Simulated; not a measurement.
# N2Tm5EuIn2, PBEsol: a self-consistent calculation at fixed positions

Program: an electronic-structure code (development build), plane waves with its own PAW datasets. The cell is a crystal's, with a point defect. It was generated, and needn't be a real material.

## Input

Lengths are in Å, energies in eV and positions fractional. Keys for the starting density, mixing and convergence are left out.

```yaml
crystal:
  lattice:
    - [9.801241, -0.205969, -0.042918]
    - [-0.102985, 4.871742, -0.00015]
    - [-0.021459, -0.00015, 4.943258]
  atoms:
    - { symbol: "N", position: [0.213882, 0.53606, 0.580164] }
    - { symbol: "N", position: [0.738644, 0.506263, 0.565987] }
    - { symbol: Tm, position: [0.277581, 0.506144, 0.999566] }
    - { symbol: Eu, position: [0.769422, 0.514539, 0.070717] }
    - { symbol: Tm, position: [0.012607, 0.500304, 0.56442] }
    - { symbol: Tm, position: [0.492704, 0.552909, 0.439341] }
    - { symbol: Tm, position: [0.257864, 0.074984, 0.528711] }
    - { symbol: Tm, position: [0.772145, 0.982359, 0.554933] }
    - { symbol: In, position: [0.012792, 0.987474, 0.020195] }
    - { symbol: In, position: [0.525087, 0.049094, 0.019424] }
kpoints:
  mp_grid: { grid: [2, 4, 4], shift: [0.5, 0.0, 0.0] }
magnetization:
  spin_polarized: false
scf:
  occupations: { method: cold, width: 0.0534 }
  lower_state_search: "off"
hamiltonian:
  pseudopotentials: { kind: paw }
  xc: pbesol
total_charge: -2
basis:
  ecutwfc: 420
```

## Result

- Free energy: -84423.7503 eV per cell, -8442.3750 eV per atom (its zero depends on the PAW datasets)
- Energy extrapolated to zero smearing: -84423.7749 eV per cell
- Valence electrons: 170
- k-points at the start of the run: 16
- Spin: not polarised

Electrons near each atom are the smooth valence density's integral over a sphere (radii in Å: N 1.02, Tm 1.40, Eu 1.40, In 1.40). The spheres may overlap, only waves up to 11 Å⁻¹ are summed, and the values aren't ionic charges.

| Atom | Electrons |
|---|---|
| N 1 | 4.95 |
| N 2 | 4.74 |
| Tm 3 | 21.16 |
| Eu 4 | 14.91 |
| Tm 5 | 21.31 |
| Tm 6 | 21.02 |
| Tm 7 | 21.07 |
| Tm 8 | 21.05 |
| In 9 | 11.61 |
| In 10 | 11.60 |

Long-wave Fourier components of the smooth valence density, as its integral over the cell times exp(-iG·r), in electrons:

| h k l | d, Å | Re | Im |
|---|---|---|---|
| 1 0 0 | 9.794 | 0.93 | -7.72 |
| 0 0 1 | 4.943 | -29.2 | 6.20 |
| 2 0 0 | 4.897 | -18.8 | 8.29 |
| 0 1 0 | 4.869 | -22.2 | 0.47 |
| 1 -1 0 | 4.435 | 11.9 | 12.0 |
| 1 0 -1 | 4.428 | -6.89 | -18.4 |
| 1 0 1 | 4.397 | -0.54 | 11.1 |
| 1 1 0 | 4.288 | -7.04 | 9.18 |
| 2 -1 0 | 3.528 | -13.4 | -9.93 |
| 2 0 -1 | 3.494 | -3.11 | 10.3 |
| 0 1 -1 | 3.469 | -6.22 | -7.45 |
| 0 1 1 | 3.468 | -1.17 | 6.27 |
| 2 0 1 | 3.464 | -0.29 | -7.93 |
| 2 1 0 | 3.382 | -15.5 | 4.50 |

This state isn't known to be the ground state.
